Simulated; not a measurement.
# As4Cu2Re2, a composed functional: a self-consistent calculation at fixed positions

Program: an electronic-structure code (development build), plane waves with its own PAW datasets. The cell is a known structure type with other elements put in, at an estimated volume. It was generated, and needn't be a real material.

## Input

Lengths are in Å, energies in eV and positions fractional. Keys for the starting density, mixing and convergence are left out.

```yaml
crystal:
  lattice:
    - [3.617584, 0.0, 0.0]
    - [0.0, 3.617584, 0.0]
    - [0.0, 0.0, 9.179261]
  atoms:
    - { symbol: As, position: [0.25, 0.25, 0.6581] }
    - { symbol: As, position: [0.75, 0.75, 0.3419] }
    - { symbol: Cu, position: [0.75, 0.25, 0.5] }
    - { symbol: Cu, position: [0.25, 0.75, 0.5] }
    - { symbol: Re, position: [0.25, 0.25, 0.23844] }
    - { symbol: Re, position: [0.75, 0.75, 0.76156] }
    - { symbol: As, position: [0.75, 0.25, 0.0] }
    - { symbol: As, position: [0.25, 0.75, 0.0] }
kpoints:
  mp_grid: { grid: [4, 4, 1], shift: [0, 0, 0] }
magnetization:
  spin_polarized: false
scf:
  occupations: { method: fermi_dirac }
hamiltonian:
  pseudopotentials: { kind: paw }
  xc: { preset: r2scan0, exx: 0.249 }
basis:
  ecutwfc: 500
```

## Result

The hybrid ran on the mesh above. Its free energy and density were then corrected to a 5×5×2 mesh, by adding the change that an r2SCAN run showed between the two meshes.

- Free energy: -54459.0994 eV per cell, -6807.3874 eV per atom (its zero depends on the PAW datasets)
- Valence electrons: 128
- k-points at the start of the run: 6
- Spin: not polarised

Electrons near each atom are the smooth valence density's integral over a sphere (radii in Å: As 1.40, Cu 1.40, Re 1.40). The spheres may overlap, only waves up to 11 Å⁻¹ are summed, and the values aren't ionic charges.

| Atom | Electrons |
|---|---|
| As 1 | 14.55 |
| As 2 | 14.55 |
| Cu 3 | 19.27 |
| Cu 4 | 19.27 |
| Re 5 | 13.50 |
| Re 6 | 13.50 |
| As 7 | 14.24 |
| As 8 | 14.24 |

Long-wave Fourier components of the smooth valence density, as its integral over the cell times exp(-iG·r), in electrons:

| h k l | d, Å | Re | Im |
|---|---|---|---|
| 0 0 1 | 9.179 | -21.8 | 0.00 |
| 0 0 2 | 4.590 | 25.6 | 0.00 |
| 0 1 1 | 3.366 | -0.35 | 0.00 |
| 0 1 -1 | 3.366 | 0.35 | 0.00 |
| 1 0 1 | 3.366 | -0.35 | 0.00 |
| 1 0 -1 | 3.366 | 0.35 | 0.00 |
| 0 0 3 | 3.060 | 7.18 | 0.00 |
| 0 1 2 | 2.841 | -20.0 | 0.00 |
| 0 1 -2 | 2.841 | 20.0 | 0.00 |
| 1 0 2 | 2.841 | -20.0 | 0.00 |
| 1 0 -2 | 2.841 | 20.0 | 0.00 |
| 1 1 0 | 2.558 | 13.5 | 0.00 |
| 1 -1 0 | 2.558 | -13.5 | 0.00 |
| 1 1 1 | 2.464 | -0.48 | 0.00 |

This state isn't known to be the ground state.
